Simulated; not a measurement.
# H5As4, a composed functional: a self-consistent calculation at fixed positions

Program: an electronic-structure code (development build), plane waves with its own PAW datasets. The cell is a known structure type with other elements put in, then strained and with its atoms displaced. It was generated, and needn't be a real material.

## Input

Lengths are in Å, energies in eV and positions fractional. Keys for the starting density, mixing and convergence are left out.

```yaml
crystal:
  lattice:
    - [0.026048, -0.016104, 3.012999]
    - [4.406519, -4.450645, 1.566709]
    - [4.310236, 4.38041, -1.492295]
  atoms:
    - { symbol: H, position: [0.986688, 0.008517, 0.996134] }
    - { symbol: As, position: [0.237325, 0.780713, 0.315278] }
    - { symbol: As, position: [0.059666, 0.659611, 0.785375] }
    - { symbol: As, position: [0.696908, 0.233778, 0.661101] }
    - { symbol: As, position: [0.989741, 0.329281, 0.245054] }
    - { symbol: H, position: [0.369932, 0.958777, 0.656069] }
    - { symbol: H, position: [0.315507, 0.314137, 0.928645] }
    - { symbol: H, position: [0.571912, 0.092444, 0.343016] }
    - { symbol: H, position: [0.630032, 0.682226, 0.068519] }
kpoints:
  mp_grid: { grid: [6, 3, 3], shift: [0.5, 0.5, 0.0] }
magnetization:
  spin_polarized: false
scf:
  occupations: { method: fermi_dirac }
  lower_state_search: "off"
hamiltonian:
  pseudopotentials: { kind: paw }
  xc: { exchange: r2scan, correlation: pbesol }
basis:
  ecutwfc: 500
```

## Result

- Free energy: -19551.0781 eV per cell, -2172.3420 eV per atom (its zero depends on the PAW datasets)
- Energy extrapolated to zero smearing: -19551.0221 eV per cell
- Valence electrons: 65
- k-points at the start of the run: 27
- Spin: not polarised

Electrons near each atom are the smooth valence density's integral over a sphere (radii in Å: H 0.66, As 1.40). The spheres may overlap, only waves up to 11 Å⁻¹ are summed, and the values aren't ionic charges.

| Atom | Electrons |
|---|---|
| H 1 | 0.50 |
| As 2 | 13.61 |
| As 3 | 13.59 |
| As 4 | 13.65 |
| As 5 | 13.66 |
| H 6 | 0.52 |
| H 7 | 0.52 |
| H 8 | 0.55 |
| H 9 | 0.53 |

Long-wave Fourier components of the smooth valence density, as its integral over the cell times exp(-iG·r), in electrons:

| h k l | d, Å | Re | Im |
|---|---|---|---|
| 0 1 0 | 6.247 | -7.85 | -0.96 |
| 0 0 1 | 6.148 | -7.48 | -1.21 |
| 0 1 -1 | 4.407 | -4.31 | 5.16 |
| 0 1 1 | 4.357 | -3.10 | 2.08 |
| 0 2 0 | 3.123 | -28.6 | 0.74 |
| 0 0 2 | 3.074 | -29.5 | 2.06 |
| 1 1 0 | 2.862 | 11.7 | 3.58 |
| 1 1 -1 | 2.860 | 13.3 | -0.83 |
| 1 0 0 | 2.842 | 15.1 | -3.68 |
| 1 0 -1 | 2.832 | 15.6 | 2.36 |
| 0 2 -1 | 2.797 | -13.3 | -3.71 |
| 0 2 1 | 2.772 | 26.9 | -0.31 |
| 0 1 -2 | 2.771 | 25.2 | 0.45 |
| 0 1 2 | 2.746 | -10.5 | -2.57 |

This state isn't known to be the ground state.
